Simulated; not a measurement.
# LaPt2Si2, r2SCAN: a self-consistent calculation at fixed positions

Program: an electronic-structure code (development build), plane waves with its own PAW datasets. The cell is a known structure type with other elements put in, then strained and with its atoms displaced. It was generated, and needn't be a real material.

## Input

Lengths are in Å, energies in eV and positions fractional. Keys for the starting density, mixing and convergence are left out.

```yaml
crystal:
  lattice:
    - [-0.003779, 4.263822, -0.005172]
    - [4.280482, -0.003779, -0.008432]
    - [2.148074, 2.135985, -4.982949]
  atoms:
    - { symbol: La, position: [0.021287, 0.985156, 0.990295] }
    - { symbol: Pt, position: [0.724679, 0.221456, 0.53268] }
    - { symbol: Pt, position: [0.276765, 0.743507, 0.500905] }
    - { symbol: Si, position: [0.356154, 0.351272, 0.26268] }
    - { symbol: Si, position: [0.642605, 0.645745, 0.752295] }
kpoints:
  mp_grid: { grid: [5, 5, 4], shift: [0.5, 0.5, 0.5] }
magnetization:
  spin_polarized: false
scf:
  occupations: { method: fermi_dirac }
  lower_state_search: "off"
hamiltonian:
  pseudopotentials: { kind: paw }
  xc: r2scan
basis:
  ecutwfc: 500
```

## Result

- Free energy: -32621.5871 eV per cell, -6524.3174 eV per atom (its zero depends on the PAW datasets)
- Energy extrapolated to zero smearing: -32621.5446 eV per cell
- Valence electrons: 55
- k-points at the start of the run: 50
- Spin: not polarised

Electrons near each atom are the smooth valence density's integral over a sphere (radii in Å: La 1.40, Pt 1.40, Si 1.40). The spheres may overlap, only waves up to 11 Å⁻¹ are summed, and the values aren't ionic charges.

| Atom | Electrons |
|---|---|
| La 1 | 8.23 |
| Pt 2 | 17.30 |
| Pt 3 | 17.27 |
| Si 4 | 3.66 |
| Si 5 | 3.86 |

Long-wave Fourier components of the smooth valence density, as its integral over the cell times exp(-iG·r), in electrons:

| h k l | d, Å | Re | Im |
|---|---|---|---|
| 0 0 1 | 4.976 | -22.2 | 3.58 |
| 0 1 1 | 3.938 | 3.60 | 1.03 |
| 0 1 0 | 3.927 | 5.36 | 0.74 |
| 1 0 1 | 3.923 | 4.57 | -0.49 |
| 1 0 0 | 3.916 | -0.95 | -0.78 |
| 1 -1 0 | 3.023 | -15.7 | 1.62 |
| 1 1 1 | 3.018 | -15.7 | 0.00 |
| 0 1 2 | 2.627 | 1.35 | 0.83 |
| 1 0 2 | 2.621 | 4.59 | -0.27 |
| 0 1 -1 | 2.617 | 0.93 | -0.54 |
| 1 0 -1 | 2.615 | 8.90 | -0.03 |
| 1 1 2 | 2.586 | 21.7 | -1.74 |
| 1 -1 -1 | 2.585 | 21.0 | -1.01 |
| 1 -1 1 | 2.583 | 21.0 | -4.56 |

This state isn't known to be the ground state.
